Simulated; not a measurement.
# Cu2O4Cs4, r2SCAN +U: a self-consistent calculation at fixed positions

Program: an electronic-structure code (development build), plane waves with its own PAW datasets. The cell matches entry 1536867 of the Crystallography Open Database, at 0.972 times its volume per atom.

## Input

Lengths are in Å, energies in eV and positions fractional. Keys for the starting density, mixing and convergence are left out.

```yaml
crystal:
  lattice:
    - [0.0, 0.0, 14.4222887]
    - [3.93965534, 0.0, 0.0]
    - [0.0, 3.93965534, 0.0]
  atoms:
    - { symbol: Cu, position: [0.0, 0.0, 0.0], spin: 1.0 }
    - { symbol: Cu, position: [0.5, 0.5, 0.5], spin: -1.0 }
    - { symbol: O, position: [0.0, 0.5, 0.0], spin: 0.0 }
    - { symbol: O, position: [0.5, 0.0, 0.5], spin: 0.0 }
    - { symbol: O, position: [0.0, 0.0, 0.5], spin: 0.0 }
    - { symbol: O, position: [0.5, 0.5, 0.0], spin: 0.0 }
    - { symbol: Cs, position: [0.25, 0.5, 0.0], spin: 0.0 }
    - { symbol: Cs, position: [0.75, 0.0, 0.5], spin: 0.0 }
    - { symbol: Cs, position: [0.25, 0.0, 0.5], spin: 0.0 }
    - { symbol: Cs, position: [0.75, 0.5, 0.0], spin: 0.0 }
kpoints:
  mp_grid: { grid: [2, 5, 5], shift: [0.0, 0.0, 0.0] }
magnetization:
  spin_polarized: true
scf:
  occupations: { method: fermi_dirac }
hamiltonian:
  pseudopotentials: { kind: paw }
  xc: r2scan
  hubbard:
    projectors: all-electron-ortho-atomic
    sites: [{ species: Cu, l: d, u_eff: 1.67 }]
basis:
  ecutwfc: 500
```

## Result

- Free energy: -38259.8136 eV per cell, -3825.9814 eV per atom (its zero depends on the PAW datasets)
- Energy extrapolated to zero smearing: -38259.7537 eV per cell
- Valence electrons: 98
- k-points at the start of the run: 12
- Spin: collinear
- Total spin moment of the cell: about 0.0 μB

Electrons near each atom are the smooth valence density's integral over a sphere (radii in Å: Cu 1.40, O 0.95, Cs 1.40). The spheres may overlap, only waves up to 11 Å⁻¹ are summed, and the values aren't ionic charges. The spin moments are the program's own, from other spheres that don't overlap.

| Atom | Electrons | Spin moment, μB |
|---|---|---|
| Cu 1 | 18.84 | 0.06 |
| Cu 2 | 18.84 | -0.06 |
| O 3 | 5.45 | 0.48 |
| O 4 | 5.45 | -0.48 |
| O 5 | 5.45 | 0.48 |
| O 6 | 5.45 | -0.48 |
| Cs 7 | 7.06 | 0.00 |
| Cs 8 | 7.06 | 0.00 |
| Cs 9 | 7.06 | 0.00 |
| Cs 10 | 7.06 | 0.00 |

Long-wave Fourier components of the smooth valence density, as its integral over the cell times exp(-iG·r), in electrons:

| h k l | d, Å | Re | Im |
|---|---|---|---|
| 2 0 0 | 7.211 | 30.6 | 0.00 |
| 1 0 1 | 3.800 | 31.4 | 0.00 |
| 1 0 -1 | 3.800 | 31.4 | 0.00 |
| 1 1 0 | 3.800 | 31.4 | 0.00 |
| 1 -1 0 | 3.800 | 31.4 | 0.00 |
| 4 0 0 | 3.606 | 67.6 | 0.00 |
| 3 0 1 | 3.047 | 29.0 | 0.00 |
| 3 0 -1 | 3.047 | 29.0 | 0.00 |
| 3 1 0 | 3.047 | 29.0 | 0.00 |
| 3 -1 0 | 3.047 | 29.0 | 0.00 |
| 0 1 1 | 2.786 | 1.36 | 0.00 |
| 0 1 -1 | 2.786 | 1.36 | 0.00 |
| 2 1 1 | 2.599 | 19.1 | 0.00 |
| 2 1 -1 | 2.599 | 19.1 | 0.00 |

This state isn't known to be the ground state.
